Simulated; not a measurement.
# NaPb3, r2SCAN: a self-consistent calculation at fixed positions

Program: an electronic-structure code (development build), plane waves with its own PAW datasets. The cell is strained, with displaced atoms. It was generated, and needn't be a real material.

## Input

Lengths are in Å, energies in eV and positions fractional. Keys for the starting density, mixing and convergence are left out.

```yaml
crystal:
  lattice:
    - [4.768279, -0.009224, -0.000591]
    - [-0.009224, 4.767471, 0.028431]
    - [-0.000591, 0.028431, 4.745439]
  atoms:
    - { symbol: Na, position: [0.9978, 0.975037, 0.008407] }
    - { symbol: Pb, position: [0.00698, 0.502394, 0.491601] }
    - { symbol: Pb, position: [0.485042, 0.991927, 0.488572] }
    - { symbol: Pb, position: [0.512328, 0.496974, 0.014412] }
kpoints:
  mp_grid: { grid: [4, 4, 4], shift: [0.0, 0.0, 0.0] }
magnetization:
  spin_polarized: false
scf:
  occupations: { method: fermi_dirac, width: 0.0215 }
  lower_state_search: "off"
hamiltonian:
  pseudopotentials: { kind: paw }
  xc: r2scan
basis:
  ecutwfc: 500
```

## Result

- Free energy: -37251.6471 eV per cell, -9312.9118 eV per atom (its zero depends on the PAW datasets)
- Energy extrapolated to zero smearing: -37251.6445 eV per cell
- Valence electrons: 51
- k-points at the start of the run: 36
- Spin: not polarised

Electrons near each atom are the smooth valence density's integral over a sphere (radii in Å: Na 1.40, Pb 1.40). The spheres may overlap, only waves up to 11 Å⁻¹ are summed, and the values aren't ionic charges.

| Atom | Electrons |
|---|---|
| Na 1 | 8.30 |
| Pb 2 | 12.04 |
| Pb 3 | 12.05 |
| Pb 4 | 12.05 |

Long-wave Fourier components of the smooth valence density, as the integral over the cell of the density times exp(-iG·r), in electrons:

| h k l | d, Å | Re | Im |
|---|---|---|---|
| 1 0 0 | 4.768 | -2.89 | -0.54 |
| 0 1 0 | 4.767 | -3.06 | 1.70 |
| 0 0 1 | 4.745 | -2.95 | -2.69 |
| 0 1 1 | 3.383 | -1.41 | 0.61 |
| 1 -1 0 | 3.378 | -1.55 | -1.92 |
| 1 1 0 | 3.365 | -1.46 | -0.02 |
| 1 0 -1 | 3.364 | -1.42 | 1.35 |
| 1 0 1 | 3.363 | -1.43 | 2.42 |
| 0 1 -1 | 3.343 | -1.54 | 0.16 |
| 1 -1 -1 | 2.763 | 26.8 | -1.37 |
| 1 1 1 | 2.756 | 26.5 | 1.16 |
| 1 -1 1 | 2.741 | 26.3 | -1.56 |
| 1 1 -1 | 2.734 | 26.3 | 1.37 |
| 2 0 0 | 2.384 | 22.6 | -0.16 |

This state isn't known to be the ground state.
